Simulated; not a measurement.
# Ba2H2Br2, PBE with spin-orbit coupling: a self-consistent calculation at fixed positions

Program: an electronic-structure code (development build), plane waves with its own PAW datasets. The cell matches entry 9009158 of the Crystallography Open Database, at 0.973 times its volume per atom.

## Input

Lengths are in Å, energies in eV and positions fractional. Keys for the starting density, mixing and convergence are left out.

```yaml
crystal:
  lattice:
    - [4.52321495, 0.0, 0.0]
    - [0.0, 4.52321495, 0.0]
    - [0.0, 0.0, 7.36162153]
  atoms:
    - { symbol: Ba, position: [0.0, 0.5, 0.175] }
    - { symbol: Ba, position: [0.5, 0.0, 0.825] }
    - { symbol: H, position: [0.0, 0.0, 0.0] }
    - { symbol: H, position: [0.5, 0.5, 0.0] }
    - { symbol: Br, position: [0.0, 0.5, 0.67] }
    - { symbol: Br, position: [0.5, 0.0, 0.33] }
kpoints:
  mp_grid: { grid: [4, 4, 3], shift: [0.0, 0.0, 0.0] }
magnetization:
  noncollinear: true
  spin_orbit: true
scf:
  occupations: { method: fermi_dirac }
hamiltonian:
  pseudopotentials: { kind: paw_fr }
  xc: pbe
basis:
  ecutwfc: 420
```

## Result

- Free energy: -17516.0253 eV per cell, -2919.3376 eV per atom (its zero depends on the PAW datasets)
- Energy extrapolated to zero smearing: -17516.0253 eV per cell
- Valence electrons: 36
- k-points at the start of the run: 12
- Spin: spinor wavefunctions, with every site's spin moment under 0.01 μB

Electrons near each atom are the smooth valence density's integral over a sphere (radii in Å: Ba 1.40, H 0.66, Br 1.40). The spheres may overlap, only waves up to 11 Å⁻¹ are summed, and the values aren't ionic charges.

| Atom | Electrons |
|---|---|
| Ba 1 | 7.35 |
| Ba 2 | 7.35 |
| H 3 | 0.66 |
| H 4 | 0.66 |
| Br 5 | 6.10 |
| Br 6 | 6.10 |

Long-wave Fourier components of the smooth valence density, as its integral over the cell times exp(-iG·r), in electrons:

| h k l | d, Å | Re | Im |
|---|---|---|---|
| 0 0 1 | 7.362 | 3.48 | 0.00 |
| 0 1 1 | 3.854 | 0.00 | 1.54 |
| 0 1 -1 | 3.854 | 0.00 | -1.54 |
| 1 0 1 | 3.854 | 0.00 | -1.54 |
| 1 0 -1 | 3.854 | 0.00 | 1.54 |
| 0 0 2 | 3.681 | -7.88 | 0.00 |
| 1 1 0 | 3.198 | -12.4 | 0.00 |
| 1 -1 0 | 3.198 | -12.4 | 0.00 |
| 1 1 1 | 2.933 | 1.31 | 0.00 |
| 1 1 -1 | 2.933 | 1.31 | 0.00 |
| 1 -1 1 | 2.933 | 1.31 | 0.00 |
| 1 -1 -1 | 2.933 | 1.31 | 0.00 |
| 0 1 2 | 2.855 | 0.00 | 9.48 |
| 0 1 -2 | 2.855 | 0.00 | -9.48 |

This state isn't known to be the ground state.
